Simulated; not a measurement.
# DyRe3, PBE: a self-consistent calculation at fixed positions

Program: an electronic-structure code (development build), plane waves with its own PAW datasets. The cell is a known structure type with other elements put in, at an estimated volume. It was generated, and needn't be a real material.

## Input

Lengths are in Å, energies in eV and positions fractional. Keys for the starting density, mixing and convergence are left out.

```yaml
crystal:
  lattice:
    - [4.037376, 0.0, 0.0]
    - [0.0, 4.037376, 0.0]
    - [0.0, 0.0, 4.037376]
  atoms:
    - { symbol: Dy, position: [0.0, 0.0, 0.0] }
    - { symbol: Re, position: [0.0, 0.5, 0.5] }
    - { symbol: Re, position: [0.5, 0.0, 0.5] }
    - { symbol: Re, position: [0.5, 0.5, 0.0] }
kpoints:
  mp_grid: { grid: [5, 5, 5], shift: [0.0, 0.0, 0.0] }
magnetization:
  spin_polarized: false
scf:
  occupations: { method: fermi_dirac }
  lower_state_search: "off"
hamiltonian:
  pseudopotentials: { kind: paw }
  xc: pbe
basis:
  ecutwfc: 420
```

## Result

- Free energy: -43203.7626 eV per cell, -10800.9406 eV per atom (its zero depends on the PAW datasets)
- Energy extrapolated to zero smearing: -43203.4675 eV per cell
- Valence electrons: 65
- k-points at the start of the run: 10
- Spin: not polarised

Electrons near each atom are the smooth valence density's integral over a sphere (radii in Å: Dy 1.40, Re 1.40). The spheres may overlap, only waves up to 11 Å⁻¹ are summed, and the values aren't ionic charges.

| Atom | Electrons |
|---|---|
| Dy 1 | 18.52 |
| Re 2 | 13.73 |
| Re 3 | 13.73 |
| Re 4 | 13.73 |

Long-wave Fourier components of the smooth valence density, as its integral over the cell times exp(-iG·r), in electrons:

| h k l | d, Å | Re | Im |
|---|---|---|---|
| 0 0 1 | 4.037 | 4.62 | 0.00 |
| 0 1 0 | 4.037 | 4.62 | 0.00 |
| 1 0 0 | 4.037 | 4.62 | 0.00 |
| 0 1 1 | 2.855 | 4.43 | 0.00 |
| 0 1 -1 | 2.855 | 4.43 | 0.00 |
| 1 0 1 | 2.855 | 4.43 | 0.00 |
| 1 0 -1 | 2.855 | 4.43 | 0.00 |
| 1 1 0 | 2.855 | 4.43 | 0.00 |
| 1 -1 0 | 2.855 | 4.43 | 0.00 |
| 1 1 1 | 2.331 | 27.8 | 0.00 |
| 1 1 -1 | 2.331 | 27.8 | 0.00 |
| 1 -1 1 | 2.331 | 27.8 | 0.00 |
| 1 -1 -1 | 2.331 | 27.8 | 0.00 |
| 0 0 2 | 2.019 | 22.4 | 0.00 |

This state isn't known to be the ground state.
